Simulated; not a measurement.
# Ce4Si4Os4, r2SCAN: a self-consistent calculation at fixed positions

Program: an electronic-structure code (development build), plane waves with its own PAW datasets. The cell is a slab in vacuum. It was generated, and needn't be a real material.

## Input

Lengths are in Å, energies in eV and positions fractional. Keys for the starting density, mixing and convergence are left out.

```yaml
crystal:
  lattice:
    - [6.980273, 0.0, 0.0]
    - [-0.051687, 5.88063, 0.0]
    - [0.0, 0.0, 21.76605839]
  atoms:
    - { symbol: Ce, position: [0.683082, 0.107637, 0.40675002] }
    - { symbol: Ce, position: [0.679223, 0.587905, 0.53959727] }
    - { symbol: Ce, position: [0.297928, 0.58059, 0.39051627] }
    - { symbol: Ce, position: [0.391353, 0.133755, 0.53717173] }
    - { symbol: Si, position: [0.154961, 0.045932, 0.39624106] }
    - { symbol: Si, position: [0.186638, 0.588791, 0.52930395] }
    - { symbol: Si, position: [0.847859, 0.59215, 0.40196288] }
    - { symbol: Si, position: [0.854547, 0.117078, 0.53188342] }
    - { symbol: Os, position: [0.996434, 0.808262, 0.47620818] }
    - { symbol: Os, position: [0.999705, 0.329278, 0.60948373] }
    - { symbol: Os, position: [0.966846, 0.380743, 0.48290185] }
    - { symbol: Os, position: [0.996233, 0.831288, 0.5909092] }
kpoints:
  mp_grid: { grid: [3, 3, 1], shift: [0.5, 0.0, 0.0] }
magnetization:
  spin_polarized: false
scf:
  occupations: { method: fermi_dirac }
  lower_state_search: standard
hamiltonian:
  pseudopotentials: { kind: paw }
  xc: r2scan
efield:
  axis: 3
  dipole_correction: true
  amplitude: 0.23
basis:
  ecutwfc: 500
```

## Result

- Free energy: -74497.7059 eV per cell, -6208.1422 eV per atom (its zero depends on the PAW datasets)
- Energy extrapolated to zero smearing: -74497.2440 eV per cell
- Valence electrons: 128
- k-points at the start of the run: 5
- Spin: not polarised

Electrons near each atom are the smooth valence density's integral over a sphere (radii in Å: Ce 1.40, Si 1.40, Os 1.40). The spheres may overlap, only waves up to 11 Å⁻¹ are summed, and the values aren't ionic charges.

| Atom | Electrons |
|---|---|
| Ce 1 | 9.31 |
| Ce 2 | 9.52 |
| Ce 3 | 9.28 |
| Ce 4 | 9.28 |
| Si 5 | 3.15 |
| Si 6 | 4.34 |
| Si 7 | 3.67 |
| Si 8 | 4.80 |
| Os 9 | 15.55 |
| Os 10 | 14.70 |
| Os 11 | 15.73 |
| Os 12 | 14.97 |

Long-wave Fourier components of the smooth valence density, as its integral over the cell times exp(-iG·r), in electrons:

| h k l | d, Å | Re | Im |
|---|---|---|---|
| 0 0 1 | 21.766 | -113 | 3.00 |
| 0 0 2 | 10.883 | 73.9 | -6.03 |
| 0 0 3 | 7.255 | -29.9 | 8.00 |
| 1 0 0 | 6.980 | 45.5 | 5.56 |
| 1 0 1 | 6.647 | -41.7 | 6.66 |
| 1 0 -1 | 6.647 | -38.5 | -18.5 |
| 0 1 0 | 5.881 | -7.47 | 0.48 |
| 1 0 2 | 5.875 | 28.4 | -11.3 |
| 1 0 -2 | 5.875 | 24.7 | 24.5 |
| 0 1 1 | 5.677 | 9.04 | -1.04 |
| 0 1 -1 | 5.677 | 3.88 | -1.13 |
| 0 0 4 | 5.441 | -2.31 | -7.29 |
| 0 1 2 | 5.174 | -7.45 | 2.25 |
| 0 1 -2 | 5.174 | -0.87 | 2.57 |

This state isn't known to be the ground state.
